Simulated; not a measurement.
# Ca2Cr2O8, a composed functional: a self-consistent calculation at fixed positions

Program: an electronic-structure code (development build), plane waves with its own PAW datasets. The cell is a slab in vacuum. It was generated, and needn't be a real material.

## Input

Lengths are in Å, energies in eV and positions fractional. Keys for the starting density, mixing and convergence are left out.

```yaml
crystal:
  lattice:
    - [6.258191, 0.0, 0.0]
    - [1.618183, -5.873067, 0.0]
    - [0.0, 0.0, 14.809513]
  atoms:
    - { symbol: Ca, position: [0.284377, 0.294259, 0.198768] }
    - { symbol: Ca, position: [0.674151, 0.687618, 0.12064] }
    - { symbol: Cr, position: [0.059688, 0.047282, 0.037556] }
    - { symbol: Cr, position: [0.882058, 0.907763, 0.280734] }
    - { symbol: O, position: [0.538341, 0.551654, 0.256478] }
    - { symbol: O, position: [0.993566, 0.68148, 0.228064] }
    - { symbol: O, position: [0.890042, 0.897535, 0.038997] }
    - { symbol: O, position: [0.651986, 0.016871, 0.227164] }
    - { symbol: O, position: [0.421588, 0.423605, 0.065853] }
    - { symbol: O, position: [0.298845, 0.9755, 0.091034] }
    - { symbol: O, position: [0.065148, 0.090762, 0.276045] }
    - { symbol: O, position: [0.960328, 0.302184, 0.088157] }
kpoints:
  mp_grid: { grid: [3, 3, 1], shift: [0.5, 0.0, 0.0] }
magnetization:
  spin_polarized: false
scf:
  occupations: { method: fermi_dirac }
  lower_state_search: "off"
hamiltonian:
  pseudopotentials: { kind: paw }
  xc: { exchange: { pbe: 0.11, rpw86: 0.89 }, correlation: lyp }
basis:
  ecutwfc: 420
```

## Result

- Free energy: -15053.6319 eV per cell, -1254.4693 eV per atom (its zero depends on the PAW datasets)
- Energy extrapolated to zero smearing: -15053.3668 eV per cell
- Valence electrons: 96
- k-points at the start of the run: 5
- Spin: not polarised

Electrons near each atom are the smooth valence density's integral over a sphere (radii in Å: Ca 1.40, Cr 1.40, O 0.95). The spheres may overlap, only waves up to 11 Å⁻¹ are summed, and the values aren't ionic charges.

| Atom | Electrons |
|---|---|
| Ca 1 | 8.39 |
| Ca 2 | 8.37 |
| Cr 3 | 15.86 |
| Cr 4 | 15.59 |
| O 5 | 5.31 |
| O 6 | 5.74 |
| O 7 | 5.74 |
| O 8 | 5.69 |
| O 9 | 5.31 |
| O 10 | 5.67 |
| O 11 | 5.52 |
| O 12 | 5.61 |

Long-wave Fourier components of the smooth valence density, as its integral over the cell times exp(-iG·r), in electrons:

| h k l | d, Å | Re | Im |
|---|---|---|---|
| 0 0 1 | 14.809 | 42.4 | -66.2 |
| 0 0 2 | 7.405 | -15.3 | -33.3 |
| 1 0 0 | 6.033 | 19.7 | 3.82 |
| 0 1 0 | 5.873 | 22.0 | 2.23 |
| 1 0 1 | 5.588 | 14.2 | -14.4 |
| 1 0 -1 | 5.588 | 2.53 | 5.54 |
| 0 1 1 | 5.459 | 13.0 | -15.5 |
| 0 1 -1 | 5.459 | 4.94 | 8.17 |
| 0 0 3 | 4.936 | 7.23 | 1.20 |
| 1 1 0 | 4.911 | 6.21 | 2.85 |
| 1 0 2 | 4.677 | -1.29 | -7.07 |
| 1 0 -2 | 4.677 | 7.54 | -10.1 |
| 1 1 1 | 4.661 | 11.9 | -8.28 |
| 1 1 -1 | 4.661 | -3.59 | -10.3 |

This state isn't known to be the ground state.
